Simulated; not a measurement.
# Ir2Ba2Te6Y2, r2SCAN with spin-orbit coupling: a self-consistent calculation at fixed positions

Program: an electronic-structure code (development build), plane waves with its own PAW datasets. The cell is a known structure type with other elements put in, then strained and with its atoms displaced. It was generated, and needn't be a real material.

## Input

Lengths are in Å, energies in eV and positions fractional. Keys for the starting density, mixing and convergence are left out.

```yaml
crystal:
  lattice:
    - [4.379706, 0.077996, 0.037913]
    - [2.05954, -7.313498, 0.086305]
    - [-0.097234, 0.103381, -11.057044]
  atoms:
    - { symbol: Ir, position: [0.493073, 0.052534, 0.750036] }
    - { symbol: Ir, position: [0.521067, 0.951299, 0.257548] }
    - { symbol: Ba, position: [0.746315, 0.499941, 0.777958] }
    - { symbol: Ba, position: [0.179861, 0.537489, 0.252155] }
    - { symbol: Te, position: [0.364569, 0.255314, 0.94558] }
    - { symbol: Te, position: [0.629173, 0.721963, 0.428936] }
    - { symbol: Te, position: [0.649835, 0.73082, 0.062134] }
    - { symbol: Te, position: [0.346659, 0.270092, 0.573844] }
    - { symbol: "Y", position: [0.032875, 0.015548, 0.011883] }
    - { symbol: "Y", position: [0.945888, 0.036317, 0.480832] }
    - { symbol: Te, position: [0.136021, 0.843015, 0.747435] }
    - { symbol: Te, position: [0.900092, 0.135535, 0.250752] }
kpoints:
  mp_grid: { grid: [4, 3, 2], shift: [0.0, 0.5, 0.0] }
magnetization:
  noncollinear: true
  spin_orbit: true
scf:
  occupations: { method: fermi_dirac }
hamiltonian:
  pseudopotentials: { kind: paw_fr }
  xc: r2scan
basis:
  ecutwfc: 500
```

## Result

- Free energy: -85372.8983 eV per cell, -7114.4082 eV per atom (its zero depends on the PAW datasets)
- Energy extrapolated to zero smearing: -85372.7521 eV per cell
- Valence electrons: 172
- k-points at the start of the run: 14
- Spin: spinor wavefunctions, with every site's spin moment under 0.01 μB

Electrons near each atom are the smooth valence density's integral over a sphere (radii in Å: Ir 1.40, Ba 1.40, Te 1.40, Y 1.40). The spheres may overlap, only waves up to 11 Å⁻¹ are summed, and the values aren't ionic charges.

| Atom | Electrons |
|---|---|
| Ir 1 | 16.02 |
| Ir 2 | 16.14 |
| Ba 3 | 7.37 |
| Ba 4 | 7.40 |
| Te 5 | 14.36 |
| Te 6 | 14.30 |
| Te 7 | 14.28 |
| Te 8 | 14.32 |
| Y 9 | 8.94 |
| Y 10 | 8.93 |
| Te 11 | 14.27 |
| Te 12 | 14.51 |

Long-wave Fourier components of the smooth valence density, as its integral over the cell times exp(-iG·r), in electrons:

| h k l | d, Å | Re | Im |
|---|---|---|---|
| 0 0 1 | 11.054 | 1.49 | -2.58 |
| 0 1 0 | 7.348 | 43.0 | -0.49 |
| 0 1 -1 | 6.174 | -10.8 | 3.04 |
| 0 1 1 | 6.067 | 10.7 | -2.19 |
| 0 0 2 | 5.527 | -15.9 | 3.16 |
| 0 1 -2 | 4.458 | -15.7 | -4.87 |
| 0 1 2 | 4.377 | -20.7 | -4.96 |
| 1 0 0 | 4.237 | -22.2 | 0.12 |
| 1 1 0 | 4.154 | -22.0 | -2.70 |
| 1 0 -1 | 3.972 | -22.4 | 3.61 |
| 1 0 1 | 3.940 | 22.8 | -6.21 |
| 1 1 -1 | 3.918 | 11.2 | -1.96 |
| 1 1 1 | 3.861 | -14.6 | -2.13 |
| 0 0 3 | 3.685 | 6.04 | -3.82 |

This state isn't known to be the ground state.
